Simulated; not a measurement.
# AuF5Cu, r2SCAN: a self-consistent calculation at fixed positions

Program: an electronic-structure code (development build), plane waves with its own PAW datasets. The cell is strained, with displaced atoms. It was generated, and needn't be a real material.

## Input

Lengths are in Å, energies in eV and positions fractional. Keys for the starting density, mixing and convergence are left out.

```yaml
crystal:
  lattice:
    - [5.584256, -0.042811, -0.016947]
    - [-0.006073, 5.045741, 0.019955]
    - [-0.572167, -1.113891, 3.531298]
  atoms:
    - { symbol: Au, position: [0.013693, 0.015182, 0.982395] }
    - { symbol: F, position: [0.116731, 0.295092, 0.799891] }
    - { symbol: F, position: [0.863367, 0.760352, 0.240056] }
    - { symbol: F, position: [0.530724, 0.510881, 0.480023] }
    - { symbol: F, position: [0.724593, 0.160263, 0.880388] }
    - { symbol: F, position: [0.324247, 0.886387, 0.108126] }
    - { symbol: Cu, position: [0.481629, 0.492843, 0.017863] }
kpoints:
  mp_grid: { grid: [3, 4, 5], shift: [0.5, 0.5, 0.0] }
magnetization:
  spin_polarized: false
scf:
  occupations: { method: fermi_dirac }
  lower_state_search: "off"
hamiltonian:
  pseudopotentials: { kind: paw }
  xc: r2scan
basis:
  ecutwfc: 500
```

## Result

- Free energy: -23837.7002 eV per cell, -3405.3857 eV per atom (its zero depends on the PAW datasets)
- Energy extrapolated to zero smearing: -23837.6594 eV per cell
- Valence electrons: 73
- k-points at the start of the run: 30
- Spin: not polarised

Electrons near each atom are the smooth valence density's integral over a sphere (radii in Å: Au 1.40, F 0.96, Cu 1.40). The spheres may overlap, only waves up to 11 Å⁻¹ are summed, and the values aren't ionic charges.

| Atom | Electrons |
|---|---|
| Au 1 | 18.47 |
| F 2 | 6.76 |
| F 3 | 6.66 |
| F 4 | 6.79 |
| F 5 | 6.80 |
| F 6 | 6.75 |
| Cu 7 | 18.84 |

Long-wave Fourier components of the smooth valence density, as its integral over the cell times exp(-iG·r), in electrons:

| h k l | d, Å | Re | Im |
|---|---|---|---|
| 1 0 0 | 5.510 | -2.37 | -0.84 |
| 0 1 0 | 4.816 | -0.99 | -2.68 |
| 1 -1 0 | 3.733 | 31.2 | 2.30 |
| 0 0 1 | 3.534 | 33.1 | -1.06 |
| 1 1 0 | 3.528 | 30.1 | -2.19 |
| 0 1 -1 | 3.368 | -8.36 | -5.48 |
| 1 0 -1 | 3.223 | 0.90 | -9.54 |
| 1 1 -1 | 3.034 | 21.5 | -0.94 |
| 1 0 1 | 2.776 | 1.78 | 0.34 |
| 2 0 0 | 2.755 | 20.6 | 1.89 |
| 1 -1 1 | 2.736 | 2.78 | -0.36 |
| 0 1 1 | 2.514 | 19.6 | -2.47 |
| 2 -1 0 | 2.452 | 0.47 | 1.20 |
| 1 -1 -1 | 2.424 | 20.8 | 5.77 |

This state isn't known to be the ground state.
